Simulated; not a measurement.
# SrPdSn3, r2SCAN: a self-consistent calculation at fixed positions

Program: an electronic-structure code (development build), plane waves with its own PAW datasets. The cell is strained, with displaced atoms. It was generated, and needn't be a real material.

## Input

Lengths are in Å, energies in eV and positions fractional. Keys for the starting density, mixing and convergence are left out.

```yaml
crystal:
  lattice:
    - [0.030731, 4.664329, 0.030079]
    - [4.612045, 0.030731, -0.029348]
    - [2.355791, 2.312271, -5.459263]
  atoms:
    - { symbol: Sr, position: [0.930519, 0.951635, 0.058846] }
    - { symbol: Pd, position: [0.620352, 0.640616, 0.705909] }
    - { symbol: Sn, position: [0.710679, 0.256516, 0.492073] }
    - { symbol: Sn, position: [0.201958, 0.710698, 0.545635] }
    - { symbol: Sn, position: [0.434447, 0.4096, 0.150905] }
kpoints:
  mp_grid: { grid: [4, 4, 4], shift: [0.5, 0.5, 0.5] }
magnetization:
  spin_polarized: false
scf:
  occupations: { method: fermi_dirac }
  lower_state_search: "off"
hamiltonian:
  pseudopotentials: { kind: paw }
  xc: r2scan
basis:
  ecutwfc: 500
```

## Result

- Free energy: -28658.6711 eV per cell, -5731.7342 eV per atom (its zero depends on the PAW datasets)
- Energy extrapolated to zero smearing: -28658.6485 eV per cell
- Valence electrons: 70
- k-points at the start of the run: 32
- Spin: not polarised

Electrons near each atom are the smooth valence density's integral over a sphere (radii in Å: Sr 1.40, Pd 1.40, Sn 1.40). The spheres may overlap, only waves up to 11 Å⁻¹ are summed, and the values aren't ionic charges.

| Atom | Electrons |
|---|---|
| Sr 1 | 8.09 |
| Pd 2 | 17.77 |
| Sn 3 | 12.43 |
| Sn 4 | 12.42 |
| Sn 5 | 12.48 |

Long-wave Fourier components of the smooth valence density, as its integral over the cell times exp(-iG·r), in electrons:

| h k l | d, Å | Re | Im |
|---|---|---|---|
| 0 0 1 | 5.459 | -13.2 | 5.61 |
| 1 0 0 | 4.309 | -13.8 | 8.68 |
| 1 0 1 | 4.269 | -6.36 | -6.65 |
| 0 1 1 | 4.268 | -12.0 | -8.42 |
| 0 1 0 | 4.229 | -14.7 | 7.17 |
| 1 1 1 | 3.301 | 8.73 | 0.20 |
| 1 -1 0 | 3.257 | 8.75 | -2.09 |
| 1 0 -1 | 2.887 | 8.27 | 0.05 |
| 0 1 2 | 2.875 | 15.7 | 1.75 |
| 1 0 2 | 2.851 | 9.69 | 4.07 |
| 0 1 -1 | 2.839 | 17.8 | 0.39 |
| 1 1 0 | 2.825 | 20.8 | 3.83 |
| 1 1 2 | 2.825 | 18.8 | 5.81 |
| 1 -1 -1 | 2.820 | 22.2 | 0.99 |

This state isn't known to be the ground state.
